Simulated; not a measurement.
# Ag2I2, r2SCANh: a self-consistent calculation at fixed positions

Program: an electronic-structure code (development build), plane waves with its own PAW datasets. The cell is strained, with displaced atoms. It was generated, and needn't be a real material.

## Input

Lengths are in Å, energies in eV and positions fractional. Keys for the starting density, mixing and convergence are left out.

```yaml
crystal:
  lattice:
    - [4.651684, 0.097815, 0.070852]
    - [-2.241131, 3.814885, -0.254395]
    - [0.115931, -0.413713, 7.602079]
  atoms:
    - { symbol: Ag, position: [0.329444, 0.683979, 0.004105] }
    - { symbol: Ag, position: [0.675243, 0.324051, 0.502299] }
    - { symbol: I, position: [0.316024, 0.655745, 0.368016] }
    - { symbol: I, position: [0.687812, 0.349689, 0.873131] }
kpoints:
  mp_grid: { grid: [3, 3, 1], shift: [0, 0, 0] }
magnetization:
  spin_polarized: false
scf:
  occupations: { method: fermi_dirac }
hamiltonian:
  pseudopotentials: { kind: paw }
  xc: r2scanh
basis:
  ecutwfc: 500
```

## Result

The hybrid ran on the mesh above. Its free energy and density were then corrected to a 5×5×3 mesh, by adding the change that an r2SCAN run showed between the two meshes.

- Free energy: -30264.8903 eV per cell, -7566.2226 eV per atom (its zero depends on the PAW datasets)
- Valence electrons: 72
- k-points at the start of the run: 5
- Spin: not polarised

Electrons near each atom are the smooth valence density's integral over a sphere (radii in Å: Ag 1.40, I 1.40). The spheres may overlap, only waves up to 11 Å⁻¹ are summed, and the values aren't ionic charges.

| Atom | Electrons |
|---|---|
| Ag 1 | 18.02 |
| Ag 2 | 18.01 |
| I 3 | 15.16 |
| I 4 | 15.15 |

Long-wave Fourier components of the smooth valence density, as the integral over the cell of the density times exp(-iG·r), in electrons:

| h k l | d, Å | Re | Im |
|---|---|---|---|
| 0 0 1 | 7.563 | 0.36 | -0.54 |
| 1 0 0 | 4.059 | -23.8 | 0.32 |
| 1 -1 0 | 3.899 | -30.7 | -0.25 |
| 0 1 0 | 3.843 | -26.3 | 0.55 |
| 0 0 2 | 3.782 | 27.7 | 22.8 |
| 1 0 -1 | 3.621 | 15.8 | -10.8 |
| 1 -1 1 | 3.592 | 14.4 | 9.37 |
| 0 1 -1 | 3.592 | -14.1 | 12.5 |
| 1 0 1 | 3.534 | -16.1 | -9.95 |
| 1 -1 -1 | 3.351 | -14.3 | 8.58 |
| 0 1 1 | 3.281 | 13.7 | 12.1 |
| 0 1 -2 | 2.860 | -9.89 | 10.4 |
| 1 -1 2 | 2.838 | -13.8 | -10.2 |
| 1 0 -2 | 2.808 | -10.4 | 7.71 |

This state isn't known to be the ground state.
